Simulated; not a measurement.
# Pb2Cu2Dy2, PBE: a self-consistent calculation at fixed positions

Program: an electronic-structure code (development build), plane waves with its own PAW datasets. The cell is disordered. It was generated, and needn't be a real material.

## Input

Lengths are in Å, energies in eV and positions fractional. Keys for the starting density, mixing and convergence are left out.

```yaml
crystal:
  lattice:
    - [4.796161, 0.128668, 1.350385]
    - [-0.289157, 5.389444, -0.913559]
    - [0.388324, -1.582373, 6.579764]
  atoms:
    - { symbol: Pb, position: [0.661053, 0.585922, 0.061629] }
    - { symbol: Pb, position: [0.076899, 0.735645, 0.322532] }
    - { symbol: Cu, position: [0.009034, 0.297494, 0.620111] }
    - { symbol: Cu, position: [0.559647, 0.046153, 0.449247] }
    - { symbol: Dy, position: [0.007129, 0.1259, 0.055866] }
    - { symbol: Dy, position: [0.520585, 0.648089, 0.664147] }
kpoints:
  mp_grid: { grid: [4, 4, 3], shift: [0.0, 0.5, 0.5] }
magnetization:
  spin_polarized: false
scf:
  occupations: { method: fermi_dirac }
  lower_state_search: "off"
hamiltonian:
  pseudopotentials: { kind: paw }
  xc: pbe
basis:
  ecutwfc: 420
```

## Result

- Free energy: -58266.3860 eV per cell, -9711.0643 eV per atom (its zero depends on the PAW datasets)
- Energy extrapolated to zero smearing: -58265.5699 eV per cell
- Valence electrons: 106
- k-points at the start of the run: 24
- Spin: not polarised

Electrons near each atom are the smooth valence density's integral over a sphere (radii in Å: Pb 1.40, Cu 1.40, Dy 1.40). The spheres may overlap, only waves up to 11 Å⁻¹ are summed, and the values aren't ionic charges.

| Atom | Electrons |
|---|---|
| Pb 1 | 12.21 |
| Pb 2 | 12.15 |
| Cu 3 | 18.25 |
| Cu 4 | 18.35 |
| Dy 5 | 17.85 |
| Dy 6 | 17.89 |

Long-wave Fourier components of the smooth valence density, as its integral over the cell times exp(-iG·r), in electrons:

| h k l | d, Å | Re | Im |
|---|---|---|---|
| 0 0 1 | 5.921 | -16.6 | 0.56 |
| 0 1 0 | 5.020 | 2.68 | -3.38 |
| 0 1 -1 | 4.895 | -10.4 | 15.9 |
| 1 0 0 | 4.727 | 5.02 | 10.7 |
| 1 0 1 | 4.423 | 15.8 | -5.19 |
| 1 -1 1 | 3.796 | 8.26 | -0.28 |
| 1 1 0 | 3.550 | 2.10 | -28.3 |
| 1 -1 0 | 3.342 | 3.47 | 24.3 |
| 0 1 1 | 3.250 | 1.18 | -13.9 |
| 1 0 -1 | 3.237 | 14.6 | 8.06 |
| 0 1 -2 | 3.149 | 29.3 | -36.1 |
| 1 1 -1 | 3.107 | -3.67 | -12.0 |
| 1 -1 2 | 3.066 | 28.3 | -21.6 |
| 1 1 1 | 2.985 | 40.0 | -11.8 |

This state isn't known to be the ground state.
